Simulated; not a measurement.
# Se4Pd2C10, r2SCAN: a self-consistent calculation at fixed positions

Program: an electronic-structure code (development build), plane waves with its own PAW datasets. The cell is disordered. It was generated, and needn't be a real material.

## Input

Lengths are in Å, energies in eV and positions fractional. Keys for the starting density, mixing and convergence are left out.

```yaml
crystal:
  lattice:
    - [6.654944, -0.726019, 0.637732]
    - [-0.394399, 5.867398, 0.093371]
    - [0.884943, 0.933368, 5.959511]
  atoms:
    - { symbol: Se, position: [0.168996, 0.664384, 0.969328] }
    - { symbol: Se, position: [0.806119, 0.372572, 0.254523] }
    - { symbol: Se, position: [0.042304, 0.212127, 0.905108] }
    - { symbol: Se, position: [0.463815, 0.581238, 0.204643] }
    - { symbol: Pd, position: [0.689737, 0.418573, 0.821931] }
    - { symbol: Pd, position: [0.77497, 0.81082, 0.403323] }
    - { symbol: C, position: [0.223216, 0.980865, 0.630239] }
    - { symbol: C, position: [0.142623, 0.439524, 0.510114] }
    - { symbol: C, position: [0.374593, 0.696718, 0.576439] }
    - { symbol: C, position: [0.163681, 0.231742, 0.252463] }
    - { symbol: C, position: [0.441944, 0.31576, 0.565826] }
    - { symbol: C, position: [0.368912, 0.078255, 0.889966] }
    - { symbol: C, position: [0.45671, 0.1301, 0.208388] }
    - { symbol: C, position: [0.879951, 0.154606, 0.592583] }
    - { symbol: C, position: [0.68553, 0.972467, 0.02578] }
    - { symbol: C, position: [0.907129, 0.829169, 0.81396] }
kpoints:
  mp_grid: { grid: [3, 3, 3], shift: [0.5, 0.5, 0.5] }
magnetization:
  spin_polarized: false
scf:
  occupations: { method: fermi_dirac, width: 0.1226 }
  lower_state_search: "off"
hamiltonian:
  pseudopotentials: { kind: paw }
  xc: r2scan
basis:
  ecutwfc: 500
```

## Result

- Free energy: -38351.0451 eV per cell, -2396.9403 eV per atom (its zero depends on the PAW datasets)
- Energy extrapolated to zero smearing: -38350.8552 eV per cell
- Valence electrons: 140
- k-points at the start of the run: 14
- Spin: not polarised

Electrons near each atom are the smooth valence density's integral over a sphere (radii in Å: Se 1.40, Pd 1.40, C 1.06). The spheres may overlap, only waves up to 11 Å⁻¹ are summed, and the values aren't ionic charges.

| Atom | Electrons |
|---|---|
| Se 1 | 14.82 |
| Se 2 | 14.81 |
| Se 3 | 14.87 |
| Se 4 | 14.84 |
| Pd 5 | 16.99 |
| Pd 6 | 16.94 |
| C 7 | 3.15 |
| C 8 | 3.18 |
| C 9 | 3.13 |
| C 10 | 3.14 |
| C 11 | 3.14 |
| C 12 | 3.17 |
| C 13 | 3.08 |
| C 14 | 3.15 |
| C 15 | 3.16 |
| C 16 | 3.17 |

Long-wave Fourier components of the smooth valence density, as its integral over the cell times exp(-iG·r), in electrons:

| h k l | d, Å | Re | Im |
|---|---|---|---|
| 1 0 0 | 6.406 | 5.59 | 16.2 |
| 0 0 1 | 5.822 | 16.5 | -6.30 |
| 0 1 0 | 5.671 | -23.5 | -5.17 |
| 1 0 1 | 4.985 | 16.2 | -2.18 |
| 1 -1 0 | 4.789 | 5.49 | 4.79 |
| 0 1 1 | 4.554 | 0.65 | -0.67 |
| 1 1 0 | 3.854 | 16.7 | -14.1 |
| 1 0 -1 | 3.849 | -2.31 | -24.6 |
| 1 1 1 | 3.758 | 17.9 | -1.01 |
| 1 -1 1 | 3.730 | -3.38 | -5.53 |
| 0 1 -1 | 3.702 | -18.7 | -15.6 |
| 1 -1 -1 | 3.667 | -28.2 | 4.42 |
| 2 0 0 | 3.203 | -16.0 | -2.64 |
| 2 0 1 | 3.167 | 29.9 | -19.6 |

This state isn't known to be the ground state.
